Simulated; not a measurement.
# Ca2B4Rh4, LDA: a self-consistent calculation at fixed positions

Program: an electronic-structure code (development build), plane waves with its own PAW datasets. The cell matches entry 7209444 of the Crystallography Open Database, at 1.021 times its volume per atom.

## Input

Lengths are in Å, energies in eV and positions fractional. Keys for the starting density, mixing and convergence are left out.

```yaml
crystal:
  lattice:
    - [0.0, 4.651792, 2.936066]
    - [0.0, -4.651792, 2.936066]
    - [5.339492, 0.0, -2.936066]
  atoms:
    - { symbol: Ca, position: [0.0, 0.0, 0.0] }
    - { symbol: Ca, position: [0.75, 0.25, 0.5] }
    - { symbol: B, position: [0.3245, 0.6755, 0.0] }
    - { symbol: B, position: [0.6755, 0.3245, 0.0] }
    - { symbol: B, position: [0.4255, 0.5745, 0.5] }
    - { symbol: B, position: [0.0745, 0.9255, 0.5] }
    - { symbol: Rh, position: [0.3707, 0.3707, 0.7414] }
    - { symbol: Rh, position: [0.6293, 0.6293, 0.2586] }
    - { symbol: Rh, position: [0.3793, 0.8793, 0.7586] }
    - { symbol: Rh, position: [0.1207, 0.6207, 0.2414] }
kpoints:
  mp_grid: { grid: [4, 4, 4], shift: [0.5, 0.5, 0.5] }
magnetization:
  spin_polarized: false
scf:
  occupations: { method: fermi_dirac }
  lower_state_search: "off"
hamiltonian:
  pseudopotentials: { kind: paw }
  xc: lda
basis:
  ecutwfc: 420
```

## Result

- Free energy: -29264.9504 eV per cell, -2926.4950 eV per atom (its zero depends on the PAW datasets)
- Energy extrapolated to zero smearing: -29264.9103 eV per cell
- Valence electrons: 100
- k-points at the start of the run: 15
- Spin: not polarised

Electrons near each atom are the smooth valence density's integral over a sphere (radii in Å: Ca 1.40, B 1.15, Rh 1.40). The spheres may overlap, only waves up to 11 Å⁻¹ are summed, and the values aren't ionic charges.

| Atom | Electrons |
|---|---|
| Ca 1 | 8.47 |
| Ca 2 | 8.47 |
| B 3 | 3.01 |
| B 4 | 3.01 |
| B 5 | 3.01 |
| B 6 | 3.01 |
| Rh 7 | 16.73 |
| Rh 8 | 16.73 |
| Rh 9 | 16.73 |
| Rh 10 | 16.73 |

Long-wave Fourier components of the smooth valence density, as its integral over the cell times exp(-iG·r), in electrons:

| h k l | d, Å | Re | Im |
|---|---|---|---|
| 0 1 0 | 4.503 | -13.4 | 13.4 |
| 0 1 -1 | 4.503 | -13.4 | -13.4 |
| 1 0 0 | 4.503 | -13.4 | -13.4 |
| 1 0 -1 | 4.503 | -13.4 | 13.4 |
| 1 -1 1 | 3.507 | 5.92 | 0.00 |
| 1 -1 -1 | 3.507 | 5.92 | 0.00 |
| 0 1 1 | 2.893 | 20.1 | 20.1 |
| 0 1 -2 | 2.893 | 20.1 | -20.1 |
| 1 0 1 | 2.893 | 20.1 | -20.1 |
| 1 0 -2 | 2.893 | 20.1 | 20.1 |
| 0 0 2 | 2.670 | -23.5 | 0.00 |
| 1 -2 0 | 2.656 | -6.01 | 6.01 |
| 1 -2 1 | 2.656 | -6.01 | -6.01 |
| 2 -1 0 | 2.656 | -6.01 | 6.01 |

This state isn't known to be the ground state.
